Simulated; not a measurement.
# Te4Ru4, r2SCAN: a self-consistent calculation at fixed positions

Program: an electronic-structure code (development build), plane waves with its own PAW datasets. The cell is a known structure type with other elements put in, at an estimated volume. It was generated, and needn't be a real material.

## Input

Lengths are in Å, energies in eV and positions fractional. Keys for the starting density, mixing and convergence are left out.

```yaml
crystal:
  lattice:
    - [5.534451, 0.0, 0.0]
    - [0.0, 5.534451, 0.0]
    - [0.0, 0.0, 5.534451]
  atoms:
    - { symbol: Te, position: [0.147, 0.147, 0.147] }
    - { symbol: Te, position: [0.353, 0.853, 0.647] }
    - { symbol: Te, position: [0.647, 0.353, 0.853] }
    - { symbol: Te, position: [0.853, 0.647, 0.353] }
    - { symbol: Ru, position: [0.8601, 0.8601, 0.8601] }
    - { symbol: Ru, position: [0.6399, 0.1399, 0.3601] }
    - { symbol: Ru, position: [0.3601, 0.6399, 0.1399] }
    - { symbol: Ru, position: [0.1399, 0.3601, 0.6399] }
kpoints:
  mp_grid: { grid: [3, 3, 3], shift: [0.0, 0.0, 0.0] }
magnetization:
  spin_polarized: false
scf:
  occupations: { method: gaussian, width: 0.051 }
  lower_state_search: "off"
hamiltonian:
  pseudopotentials: { kind: paw }
  xc: r2scan
basis:
  ecutwfc: 500
```

## Result

- Free energy: -51536.6860 eV per cell, -6442.0858 eV per atom (its zero depends on the PAW datasets)
- Energy extrapolated to zero smearing: -51536.6833 eV per cell
- Valence electrons: 128
- k-points at the start of the run: 4
- Spin: not polarised

Electrons near each atom are the smooth valence density's integral over a sphere (radii in Å: Te 1.40, Ru 1.40). The spheres may overlap, only waves up to 11 Å⁻¹ are summed, and the values aren't ionic charges.

| Atom | Electrons |
|---|---|
| Te 1 | 14.04 |
| Te 2 | 14.04 |
| Te 3 | 14.04 |
| Te 4 | 14.04 |
| Ru 5 | 14.86 |
| Ru 6 | 14.86 |
| Ru 7 | 14.86 |
| Ru 8 | 14.86 |

Long-wave Fourier components of the smooth valence density, as its integral over the cell times exp(-iG·r), in electrons:

| h k l | d, Å | Re | Im |
|---|---|---|---|
| 0 1 1 | 3.913 | 0.00 | 1.37 |
| 0 1 -1 | 3.913 | 0.00 | 1.37 |
| 1 0 1 | 3.913 | 0.00 | 1.37 |
| 1 0 -1 | 3.913 | 0.00 | -1.37 |
| 1 1 0 | 3.913 | 0.00 | 1.37 |
| 1 -1 0 | 3.913 | 0.00 | 1.37 |
| 1 1 1 | 3.195 | 19.2 | 1.33 |
| 1 1 -1 | 3.195 | 19.2 | -1.33 |
| 1 -1 1 | 3.195 | 19.2 | -1.33 |
| 1 -1 -1 | 3.195 | 19.2 | 1.33 |
| 0 0 2 | 2.767 | -16.1 | 0.00 |
| 0 2 0 | 2.767 | -16.1 | 0.00 |
| 2 0 0 | 2.767 | -16.1 | 0.00 |
| 0 1 2 | 2.475 | 0.00 | 1.75 |

This state isn't known to be the ground state.
